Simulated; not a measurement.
# Fe2S4, HSE06: a self-consistent calculation at fixed positions

Program: an electronic-structure code (development build), plane waves with its own PAW datasets. The cell is a known structure type with other elements put in, then strained and with its atoms displaced. It was generated, and needn't be a real material.

## Input

Lengths are in Å, energies in eV and positions fractional. Keys for the starting density, mixing and convergence are left out.

```yaml
crystal:
  lattice:
    - [4.285982, 0.035734, -0.091278]
    - [0.043154, 5.26853, -0.064873]
    - [-0.068294, -0.040191, 3.322636]
  atoms:
    - { symbol: Fe, position: [0.990077, 0.986717, 0.976112], spin: 4.0 }
    - { symbol: Fe, position: [0.486211, 0.494346, 0.469822], spin: 4.0 }
    - { symbol: S, position: [0.19721, 0.360993, 0.020754] }
    - { symbol: S, position: [0.804806, 0.599333, 0.031271] }
    - { symbol: S, position: [0.749092, 0.156361, 0.521325] }
    - { symbol: S, position: [0.27452, 0.875314, 0.518108] }
kpoints:
  mp_grid: { grid: [3, 2, 3], shift: [0, 0, 0] }
magnetization:
  spin_polarized: true
scf:
  occupations: { method: fermi_dirac }
hamiltonian:
  pseudopotentials: { kind: paw }
  xc: hse06
basis:
  ecutwfc: 420
```

## Result

The hybrid ran on the mesh above. Its free energy and density were then corrected to a 4×4×5 mesh, by adding the change that a PBE run showed between the two meshes.

- Free energy: -12568.3009 eV per cell, -2094.7168 eV per atom (its zero depends on the PAW datasets)
- Valence electrons: 56
- k-points at the start of the run: 10
- Spin: collinear, with every site's spin moment under 0.01 μB

Electrons near each atom are the smooth valence density's integral over a sphere (radii in Å: Fe 1.40, S 1.32). The spheres may overlap, only waves up to 11 Å⁻¹ are summed, and the values aren't ionic charges.

| Atom | Electrons |
|---|---|
| Fe 1 | 17.23 |
| Fe 2 | 17.08 |
| S 3 | 5.93 |
| S 4 | 5.81 |
| S 5 | 5.82 |
| S 6 | 5.72 |

Long-wave Fourier components of the smooth valence density, as its integral over the cell times exp(-iG·r), in electrons:

| h k l | d, Å | Re | Im |
|---|---|---|---|
| 0 1 0 | 5.267 | -0.84 | -0.66 |
| 1 0 0 | 4.283 | 1.95 | -0.31 |
| 1 1 0 | 3.349 | 23.2 | 1.91 |
| 0 0 1 | 3.320 | 0.00 | -0.71 |
| 1 -1 0 | 3.297 | 21.7 | -0.10 |
| 0 1 -1 | 2.839 | 15.8 | -3.56 |
| 0 1 1 | 2.779 | 15.5 | 5.75 |
| 1 0 -1 | 2.678 | 23.0 | -1.91 |
| 0 2 0 | 2.633 | 20.6 | 2.75 |
| 1 0 1 | 2.573 | 21.8 | 4.84 |
| 1 1 -1 | 2.416 | -4.89 | -0.04 |
| 1 -1 -1 | 2.360 | 3.66 | 0.13 |
| 1 -1 1 | 2.320 | 3.48 | -1.56 |
| 1 1 1 | 2.303 | -4.36 | 0.50 |

This state isn't known to be the ground state. A hybrid can settle in a wrong state on a partly filled d or f shell, so these values are doubtful.
